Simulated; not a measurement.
# Y3Pd3Hg3, PBE: a self-consistent calculation at fixed positions

Program: an electronic-structure code (development build), plane waves with its own PAW datasets. The cell is a known structure type with other elements put in, then strained and with its atoms displaced. It was generated, and needn't be a real material.

## Input

Lengths are in Å, energies in eV and positions fractional. Keys for the starting density, mixing and convergence are left out.

```yaml
crystal:
  lattice:
    - [3.735833, 6.411626, -0.117022]
    - [-3.827558, 6.464583, -0.140821]
    - [0.011898, -0.074423, 3.646601]
  atoms:
    - { symbol: "Y", position: [0.577812, 0.397484, 0.464651] }
    - { symbol: "Y", position: [0.384416, 0.015356, 0.417762] }
    - { symbol: "Y", position: [0.977899, 0.582815, 0.553073] }
    - { symbol: Pd, position: [0.034478, 0.010243, 0.550857] }
    - { symbol: Pd, position: [0.280867, 0.354558, 0.980098] }
    - { symbol: Pd, position: [0.670584, 0.643605, 0.001784] }
    - { symbol: Hg, position: [0.259954, 0.740776, 0.941938] }
    - { symbol: Hg, position: [0.68706, 0.006941, 0.94138] }
    - { symbol: Hg, position: [0.060687, 0.234071, 0.934518] }
kpoints:
  mp_grid: { grid: [3, 3, 5], shift: [0.0, 0.5, 0.5] }
magnetization:
  spin_polarized: false
scf:
  occupations: { method: fermi_dirac }
  lower_state_search: "off"
hamiltonian:
  pseudopotentials: { kind: paw }
  xc: pbe
basis:
  ecutwfc: 420
```

## Result

- Free energy: -73905.6150 eV per cell, -8211.7350 eV per atom (its zero depends on the PAW datasets)
- Energy extrapolated to zero smearing: -73905.5227 eV per cell
- Valence electrons: 147
- k-points at the start of the run: 23
- Spin: not polarised

Electrons near each atom are the smooth valence density's integral over a sphere (radii in Å: Y 1.40, Pd 1.40, Hg 1.40). The spheres may overlap, only waves up to 11 Å⁻¹ are summed, and the values aren't ionic charges.

| Atom | Electrons |
|---|---|
| Y 1 | 8.89 |
| Y 2 | 9.14 |
| Y 3 | 9.08 |
| Pd 4 | 17.81 |
| Pd 5 | 17.89 |
| Pd 6 | 17.46 |
| Hg 7 | 18.89 |
| Hg 8 | 18.75 |
| Hg 9 | 19.41 |

Long-wave Fourier components of the smooth valence density, as its integral over the cell times exp(-iG·r), in electrons:

| h k l | d, Å | Re | Im |
|---|---|---|---|
| 0 1 0 | 6.560 | 8.75 | -3.69 |
| 1 0 0 | 6.481 | 7.76 | -13.7 |
| 1 1 0 | 6.434 | -1.54 | -8.30 |
| 1 -1 0 | 3.781 | 18.1 | 14.9 |
| 1 2 0 | 3.753 | 13.6 | 17.8 |
| 2 1 0 | 3.709 | 5.24 | -24.2 |
| 0 0 1 | 3.644 | 36.0 | 19.3 |
| 0 2 0 | 3.280 | 3.55 | -7.65 |
| 2 0 0 | 3.240 | -10.6 | -25.4 |
| 1 1 -1 | 3.227 | -14.1 | -2.61 |
| 0 1 -1 | 3.221 | -10.3 | -2.99 |
| 2 2 0 | 3.217 | 3.54 | -8.31 |
| 1 0 -1 | 3.197 | -13.9 | -15.4 |
| 1 0 1 | 3.156 | -7.41 | 7.10 |

This state isn't known to be the ground state.
